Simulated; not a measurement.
# Os4Lu2Si4, r2SCAN: a self-consistent calculation at fixed positions

Program: an electronic-structure code (development build), plane waves with its own PAW datasets. The cell is a slab in vacuum. It was generated, and needn't be a real material.

## Input

Lengths are in Å, energies in eV and positions fractional. Keys for the starting density, mixing and convergence are left out.

```yaml
crystal:
  lattice:
    - [4.100997, 0.0, 0.0]
    - [-0.030934, 4.112939, 0.0]
    - [0.0, 0.0, 21.046593]
  atoms:
    - { symbol: Os, position: [0.864843, 0.294972, 0.032085] }
    - { symbol: Os, position: [0.329005, 0.820966, 0.263315] }
    - { symbol: Os, position: [0.343879, 0.846954, 0.026538] }
    - { symbol: Os, position: [0.8559, 0.257372, 0.261546] }
    - { symbol: Lu, position: [0.295966, 0.284653, 0.140253] }
    - { symbol: Lu, position: [0.806383, 0.807842, 0.382114] }
    - { symbol: Si, position: [0.842418, 0.801644, 0.213248] }
    - { symbol: Si, position: [0.350537, 0.275796, 0.437777] }
    - { symbol: Si, position: [0.823004, 0.821639, 0.092115] }
    - { symbol: Si, position: [0.323547, 0.271419, 0.321659] }
kpoints:
  mp_grid: { grid: [5, 5, 1], shift: [0.5, 0.0, 0.0] }
magnetization:
  spin_polarized: false
scf:
  occupations: { method: fermi_dirac }
  lower_state_search: "off"
hamiltonian:
  pseudopotentials: { kind: paw }
  xc: r2scan
basis:
  ecutwfc: 500
```

## Result

- Free energy: -77632.6993 eV per cell, -7763.2699 eV per atom (its zero depends on the PAW datasets)
- Energy extrapolated to zero smearing: -77632.5707 eV per cell
- Valence electrons: 130
- k-points at the start of the run: 13
- Spin: not polarised

Electrons near each atom are the smooth valence density's integral over a sphere (radii in Å: Os 1.40, Lu 1.40, Si 1.40). The spheres may overlap, only waves up to 11 Å⁻¹ are summed, and the values aren't ionic charges.

| Atom | Electrons |
|---|---|
| Os 1 | 14.79 |
| Os 2 | 15.36 |
| Os 3 | 14.69 |
| Os 4 | 15.37 |
| Lu 5 | 22.81 |
| Lu 6 | 22.71 |
| Si 7 | 4.58 |
| Si 8 | 3.05 |
| Si 9 | 3.95 |
| Si 10 | 4.21 |

Long-wave Fourier components of the smooth valence density, as its integral over the cell times exp(-iG·r), in electrons:

| h k l | d, Å | Re | Im |
|---|---|---|---|
| 0 0 1 | 21.047 | 24.9 | -84.0 |
| 0 0 2 | 10.523 | -5.63 | -5.43 |
| 0 0 3 | 7.016 | 24.0 | -19.2 |
| 0 0 4 | 5.262 | 2.51 | -13.8 |
| 0 0 5 | 4.209 | 15.0 | -13.2 |
| 0 1 0 | 4.113 | 11.8 | -4.05 |
| 1 0 0 | 4.101 | 4.01 | -2.47 |
| 0 1 1 | 4.037 | -7.63 | -30.1 |
| 0 1 -1 | 4.037 | 0.37 | -15.7 |
| 1 0 1 | 4.025 | -7.76 | -25.0 |
| 1 0 -1 | 4.025 | -2.32 | -19.6 |
| 0 1 2 | 3.831 | -32.8 | 13.4 |
| 0 1 -2 | 3.831 | 32.8 | -5.39 |
| 1 0 2 | 3.821 | -31.0 | 13.0 |

This state isn't known to be the ground state.
